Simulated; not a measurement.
# SeRb2Cl6, r2SCAN: a self-consistent calculation at fixed positions

Program: an electronic-structure code (development build), plane waves with its own PAW datasets. The cell matches entry 1010186 of the Crystallography Open Database, at 1.002 times its volume per atom.

## Input

Lengths are in Å, energies in eV and positions fractional. Keys for the starting density, mixing and convergence are left out.

```yaml
crystal:
  lattice:
    - [0.0, 4.99299729, 4.99299729]
    - [4.99299729, 0.0, 4.99299729]
    - [4.99299729, 4.99299729, 0.0]
  atoms:
    - { symbol: Se, position: [0.0, 0.0, 0.0] }
    - { symbol: Rb, position: [0.25, 0.25, 0.25] }
    - { symbol: Rb, position: [0.75, 0.75, 0.75] }
    - { symbol: Cl, position: [0.76, 0.24, 0.24] }
    - { symbol: Cl, position: [0.24, 0.76, 0.24] }
    - { symbol: Cl, position: [0.24, 0.76, 0.76] }
    - { symbol: Cl, position: [0.76, 0.24, 0.76] }
    - { symbol: Cl, position: [0.24, 0.24, 0.76] }
    - { symbol: Cl, position: [0.76, 0.76, 0.24] }
kpoints:
  mp_grid: { grid: [3, 3, 3], shift: [0.0, 0.0, 0.0] }
magnetization:
  spin_polarized: false
scf:
  occupations: { method: methfessel_paxton, width: 0.1472 }
  lower_state_search: "off"
hamiltonian:
  pseudopotentials: { kind: paw }
  xc: r2scan
total_charge: -2
basis:
  ecutwfc: 500
```

## Result

- Free energy: -18534.8743 eV per cell, -2059.4305 eV per atom (its zero depends on the PAW datasets)
- Energy extrapolated to zero smearing: -18534.8758 eV per cell
- Valence electrons: 78
- k-points at the start of the run: 4
- Spin: not polarised

Electrons near each atom are the smooth valence density's integral over a sphere (radii in Å: Se 1.40, Rb 1.40, Cl 1.28). The spheres may overlap, only waves up to 11 Å⁻¹ are summed, and the values aren't ionic charges.

| Atom | Electrons |
|---|---|
| Se 1 | 15.29 |
| Rb 2 | 7.48 |
| Rb 3 | 7.48 |
| Cl 4 | 6.31 |
| Cl 5 | 6.31 |
| Cl 6 | 6.31 |
| Cl 7 | 6.31 |
| Cl 8 | 6.31 |
| Cl 9 | 6.31 |

Long-wave Fourier components of the smooth valence density, as its integral over the cell times exp(-iG·r), in electrons:

| h k l | d, Å | Re | Im |
|---|---|---|---|
| 0 0 1 | 5.765 | 16.2 | 0.00 |
| 0 1 0 | 5.765 | 16.2 | 0.00 |
| 1 0 0 | 5.765 | 16.2 | 0.00 |
| 1 1 1 | 5.765 | 16.2 | 0.00 |
| 0 1 1 | 4.993 | 12.0 | 0.00 |
| 1 0 1 | 4.993 | 12.0 | 0.00 |
| 1 1 0 | 4.993 | 12.0 | 0.00 |
| 0 1 -1 | 3.531 | 13.3 | 0.00 |
| 1 0 -1 | 3.531 | 13.3 | 0.00 |
| 1 1 2 | 3.531 | 13.3 | 0.00 |
| 1 2 1 | 3.531 | 13.3 | 0.00 |
| 1 -1 0 | 3.531 | 13.3 | 0.00 |
| 2 1 1 | 3.531 | 13.3 | 0.00 |
| 0 1 2 | 3.011 | 10.4 | 0.00 |

This state isn't known to be the ground state.
